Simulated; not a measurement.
# B4H9, PBE: a self-consistent calculation at fixed positions

Program: an electronic-structure code (development build), plane waves with its own PAW datasets. The cell is a crystal's, with a point defect. It was generated, and needn't be a real material.

## Input

Lengths are in Å, energies in eV and positions fractional. Keys for the starting density, mixing and convergence are left out.

```yaml
crystal:
  lattice:
    - [0.191329, -0.019834, 5.427843]
    - [3.621294, -3.556452, 2.854435]
    - [3.389968, 3.516454, -2.599805]
  atoms:
    - { symbol: B, position: [0.222169, 0.010986, 0.984936] }
    - { symbol: H, position: [0.06384, 0.35407, 0.313195] }
    - { symbol: H, position: [0.434039, 0.647345, 0.333686] }
    - { symbol: H, position: [0.06634, 0.7069, 0.678401] }
    - { symbol: H, position: [0.788189, 0.312685, 0.691291] }
    - { symbol: H, position: [0.431788, 0.994209, 0.001301] }
    - { symbol: B, position: [0.988187, 0.192119, 0.182965] }
    - { symbol: B, position: [0.000292, 0.823926, 0.821145] }
    - { symbol: B, position: [0.828058, 0.175914, 0.844137] }
    - { symbol: H, position: [0.954071, 0.007077, 0.293544] }
    - { symbol: H, position: [0.951775, 0.729328, 0.983422] }
    - { symbol: H, position: [0.700843, 0.005131, 0.739489] }
    - { symbol: H, position: [0.680078, 0.285039, 0.988404] }
kpoints:
  mp_grid: { grid: [4, 4, 4], shift: [0.0, 0.5, 0.0] }
magnetization:
  spin_polarized: false
scf:
  occupations: { method: fermi_dirac }
  lower_state_search: "off"
hamiltonian:
  pseudopotentials: { kind: paw }
  xc: pbe
basis:
  ecutwfc: 420
```

## Result

- Free energy: -759.5937 eV per cell, -58.4303 eV per atom (its zero depends on the PAW datasets)
- Energy extrapolated to zero smearing: -759.5255 eV per cell
- Valence electrons: 21
- k-points at the start of the run: 32
- Spin: not polarised

Electrons near each atom are the smooth valence density's integral over a sphere (radii in Å: B 1.15, H 0.66). The spheres may overlap, only waves up to 11 Å⁻¹ are summed, and the values aren't ionic charges.

| Atom | Electrons |
|---|---|
| B 1 | 3.23 |
| H 2 | 0.78 |
| H 3 | 0.43 |
| H 4 | 0.97 |
| H 5 | 0.77 |
| H 6 | 0.89 |
| B 7 | 3.31 |
| B 8 | 3.63 |
| B 9 | 3.84 |
| H 10 | 0.62 |
| H 11 | 0.69 |
| H 12 | 0.75 |
| H 13 | 0.79 |

Long-wave Fourier components of the smooth valence density, as its integral over the cell times exp(-iG·r), in electrons:

| h k l | d, Å | Re | Im |
|---|---|---|---|
| 0 1 0 | 4.995 | 5.65 | -2.09 |
| 0 0 1 | 4.940 | 6.09 | 2.22 |
| 1 1 0 | 4.440 | 5.14 | -1.06 |
| 1 1 -1 | 4.310 | 5.99 | -2.96 |
| 1 0 0 | 4.282 | 6.81 | 1.38 |
| 1 0 -1 | 4.143 | 4.38 | -1.00 |
| 0 1 -1 | 3.526 | 5.29 | -2.13 |
| 0 1 1 | 3.499 | 1.62 | 0.26 |
| 1 2 0 | 2.805 | -2.88 | -1.99 |
| 1 2 -1 | 2.778 | -1.67 | -1.95 |
| 1 1 1 | 2.778 | -2.59 | 0.40 |
| 1 0 1 | 2.745 | -1.04 | 0.42 |
| 2 1 -1 | 2.709 | 2.70 | 0.35 |
| 1 -1 0 | 2.687 | -1.17 | 0.05 |

This state isn't known to be the ground state.
